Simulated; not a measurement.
# Bi2O9PbNb2, PBE: a self-consistent calculation at fixed positions

Program: an electronic-structure code (development build), plane waves with its own PAW datasets. The cell is strained, with displaced atoms. It was generated, and needn't be a real material.

## Input

Lengths are in Å, energies in eV and positions fractional. Keys for the starting density, mixing and convergence are left out.

```yaml
crystal:
  lattice:
    - [-2.791644, 2.79915, -0.01503]
    - [2.830314, -0.031135, 13.272507]
    - [2.813862, 2.821324, -0.003172]
  atoms:
    - { symbol: Bi, position: [0.184608, 0.399525, 0.819773] }
    - { symbol: Bi, position: [0.839153, 0.59057, 0.169444] }
    - { symbol: O, position: [0.261363, 0.505122, 0.280745] }
    - { symbol: O, position: [0.55127, 0.989596, 0.516779] }
    - { symbol: Pb, position: [0.968614, 0.994654, 0.027673] }
    - { symbol: O, position: [0.093853, 0.191866, 0.381449] }
    - { symbol: O, position: [0.376306, 0.834414, 0.080745] }
    - { symbol: Nb, position: [0.33649, 0.822488, 0.539971] }
    - { symbol: Nb, position: [0.569022, 0.166101, 0.416139] }
    - { symbol: O, position: [0.352079, 0.646894, 0.684535] }
    - { symbol: O, position: [0.658461, 0.356946, 0.399005] }
    - { symbol: O, position: [0.887396, 0.842874, 0.569187] }
    - { symbol: O, position: [0.565462, 0.188468, 0.902124] }
    - { symbol: O, position: [0.759202, 0.487604, 0.821805] }
kpoints:
  mp_grid: { grid: [5, 2, 5], shift: [0.5, 0.5, 0.0] }
magnetization:
  spin_polarized: false
scf:
  occupations: { method: fermi_dirac }
  lower_state_search: "off"
hamiltonian:
  pseudopotentials: { kind: paw }
  xc: pbe
basis:
  ecutwfc: 420
```

## Result

- Free energy: -50910.1033 eV per cell, -3636.4359 eV per atom (its zero depends on the PAW datasets)
- Energy extrapolated to zero smearing: -50910.0633 eV per cell
- Valence electrons: 124
- k-points at the start of the run: 25
- Spin: not polarised

Electrons near each atom are the smooth valence density's integral over a sphere (radii in Å: Bi 1.40, O 0.95, Pb 1.40, Nb 1.40). The spheres may overlap, only waves up to 11 Å⁻¹ are summed, and the values aren't ionic charges.

| Atom | Electrons |
|---|---|
| Bi 1 | 12.53 |
| Bi 2 | 12.68 |
| O 3 | 5.62 |
| O 4 | 5.57 |
| Pb 5 | 11.76 |
| O 6 | 5.67 |
| O 7 | 5.76 |
| Nb 8 | 11.87 |
| Nb 9 | 11.46 |
| O 10 | 5.43 |
| O 11 | 5.41 |
| O 12 | 5.75 |
| O 13 | 5.66 |
| O 14 | 5.67 |

Long-wave Fourier components of the smooth valence density, as its integral over the cell times exp(-iG·r), in electrons:

| h k l | d, Å | Re | Im |
|---|---|---|---|
| 0 1 0 | 13.266 | -1.30 | -0.65 |
| 0 2 0 | 6.633 | 9.67 | 4.25 |
| 0 3 0 | 4.422 | -18.6 | 5.14 |
| 0 0 1 | 3.941 | -7.09 | -2.56 |
| 0 1 1 | 3.940 | -9.37 | -2.87 |
| 1 -1 0 | 3.914 | -11.6 | -1.49 |
| 1 0 0 | 3.906 | -4.68 | -1.79 |
| 0 1 -1 | 3.635 | -6.28 | 2.78 |
| 0 2 1 | 3.631 | 2.78 | -4.19 |
| 1 -2 0 | 3.619 | 1.10 | 4.51 |
| 1 1 0 | 3.599 | 1.01 | 4.85 |
| 0 4 0 | 3.317 | -9.87 | 3.25 |
| 0 2 -1 | 3.189 | 27.4 | -1.52 |
| 0 3 1 | 3.184 | 24.4 | 6.50 |

This state isn't known to be the ground state.
